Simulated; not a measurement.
# Lu3W, PBEsol: a self-consistent calculation at fixed positions

Program: an electronic-structure code (development build), plane waves with its own PAW datasets. The cell is a known structure type with other elements put in, at an estimated volume. It was generated, and needn't be a real material.

## Input

Lengths are in Å, energies in eV and positions fractional. Keys for the starting density, mixing and convergence are left out.

```yaml
crystal:
  lattice:
    - [0.0, 3.853075, 3.853075]
    - [3.853075, 0.0, 3.853075]
    - [3.853075, 3.853075, 0.0]
  atoms:
    - { symbol: Lu, position: [0.5, 0.5, 0.5] }
    - { symbol: W, position: [0.0, 0.0, 0.0] }
    - { symbol: Lu, position: [0.25, 0.25, 0.25] }
    - { symbol: Lu, position: [0.75, 0.75, 0.75] }
kpoints:
  mp_grid: { grid: [4, 4, 4], shift: [0.0, 0.0, 0.0] }
magnetization:
  spin_polarized: false
scf:
  occupations: { method: fermi_dirac, width: 0.0119 }
  lower_state_search: "off"
hamiltonian:
  pseudopotentials: { kind: paw }
  xc: pbesol
basis:
  ecutwfc: 420
```

## Result

- Free energy: -54087.9277 eV per cell, -13521.9819 eV per atom (its zero depends on the PAW datasets)
- Energy extrapolated to zero smearing: -54087.9267 eV per cell
- Valence electrons: 89
- k-points at the start of the run: 8
- Spin: not polarised

Electrons near each atom are the smooth valence density's integral over a sphere (radii in Å: Lu 1.40, W 1.40). The spheres may overlap, only waves up to 11 Å⁻¹ are summed, and the values aren't ionic charges.

| Atom | Electrons |
|---|---|
| Lu 1 | 22.80 |
| W 2 | 11.98 |
| Lu 3 | 22.82 |
| Lu 4 | 22.82 |

Long-wave Fourier components of the smooth valence density, as its integral over the cell times exp(-iG·r), in electrons:

| h k l | d, Å | Re | Im |
|---|---|---|---|
| 0 1 0 | 4.449 | -10.2 | 0.00 |
| 1 0 0 | 4.449 | -10.2 | 0.00 |
| 0 0 1 | 4.449 | -10.2 | 0.00 |
| 1 1 1 | 4.449 | -10.2 | 0.00 |
| 1 1 0 | 3.853 | -10.2 | 0.00 |
| 0 1 1 | 3.853 | -10.2 | 0.00 |
| 1 0 1 | 3.853 | -10.2 | 0.00 |
| 0 1 -1 | 2.724 | 54.8 | 0.00 |
| 1 0 -1 | 2.724 | 54.8 | 0.00 |
| 1 2 1 | 2.724 | 54.8 | 0.00 |
| 1 -1 0 | 2.724 | 54.8 | 0.00 |
| 2 1 1 | 2.724 | 54.8 | 0.00 |
| 1 1 2 | 2.724 | 54.8 | 0.00 |
| 0 2 1 | 2.324 | -9.38 | 0.00 |

This state isn't known to be the ground state.
